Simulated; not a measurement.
# Ga2Te4H, r2SCAN: a self-consistent calculation at fixed positions

Program: an electronic-structure code (development build), plane waves with its own PAW datasets. The cell is a known structure type with other elements put in, at an estimated volume. It was generated, and needn't be a real material.

## Input

Lengths are in Å, energies in eV and positions fractional. Keys for the starting density, mixing and convergence are left out.

```yaml
crystal:
  lattice:
    - [0.0, 5.77227, 0.0]
    - [5.77227, 0.0, 0.0]
    - [2.886135, 2.886135, -5.444013]
  atoms:
    - { symbol: Ga, position: [0.75, 0.25, 0.5] }
    - { symbol: Te, position: [0.375, 0.375, 0.75] }
    - { symbol: Te, position: [0.625, 0.125, 0.25] }
    - { symbol: Te, position: [0.875, 0.875, 0.75] }
    - { symbol: Te, position: [0.125, 0.625, 0.25] }
    - { symbol: Ga, position: [0.5, 0.5, 0.0] }
    - { symbol: H, position: [0.0, 0.0, 0.0] }
kpoints:
  mp_grid: { grid: [4, 4, 4], shift: [0.0, 0.0, 0.5] }
magnetization:
  spin_polarized: false
scf:
  occupations: { method: fermi_dirac }
  lower_state_search: "off"
hamiltonian:
  pseudopotentials: { kind: paw }
  xc: r2scan
basis:
  ecutwfc: 500
```

## Result

- Free energy: -35574.7768 eV per cell, -5082.1110 eV per atom (its zero depends on the PAW datasets)
- Energy extrapolated to zero smearing: -35574.7178 eV per cell
- Valence electrons: 91
- k-points at the start of the run: 12
- Spin: not polarised

Electrons near each atom are the smooth valence density's integral over a sphere (radii in Å: Ga 1.40, Te 1.40, H 0.66). The spheres may overlap, only waves up to 11 Å⁻¹ are summed, and the values aren't ionic charges.

| Atom | Electrons |
|---|---|
| Ga 1 | 12.51 |
| Te 2 | 14.21 |
| Te 3 | 14.21 |
| Te 4 | 14.21 |
| Te 5 | 14.21 |
| Ga 6 | 12.50 |
| H 7 | 0.44 |

Long-wave Fourier components of the smooth valence density, as its integral over the cell times exp(-iG·r), in electrons:

| h k l | d, Å | Re | Im |
|---|---|---|---|
| 0 0 1 | 5.444 | 0.80 | 0.00 |
| 0 1 0 | 5.100 | -10.3 | -11.1 |
| 0 1 1 | 5.100 | -10.3 | 11.1 |
| 1 0 0 | 5.100 | -10.3 | 11.1 |
| 1 0 1 | 5.100 | -10.3 | -11.1 |
| 1 1 1 | 4.082 | 0.67 | 0.00 |
| 1 -1 0 | 4.082 | 0.67 | 0.00 |
| 1 1 0 | 3.266 | 19.7 | 40.3 |
| 1 1 2 | 3.266 | 19.7 | -40.3 |
| 1 -1 1 | 3.266 | 19.7 | 40.3 |
| 1 -1 -1 | 3.266 | 19.7 | -40.3 |
| 0 1 2 | 3.072 | -8.55 | -9.09 |
| 0 1 -1 | 3.072 | -8.55 | 9.09 |
| 1 0 2 | 3.072 | -8.55 | 9.09 |

This state isn't known to be the ground state.
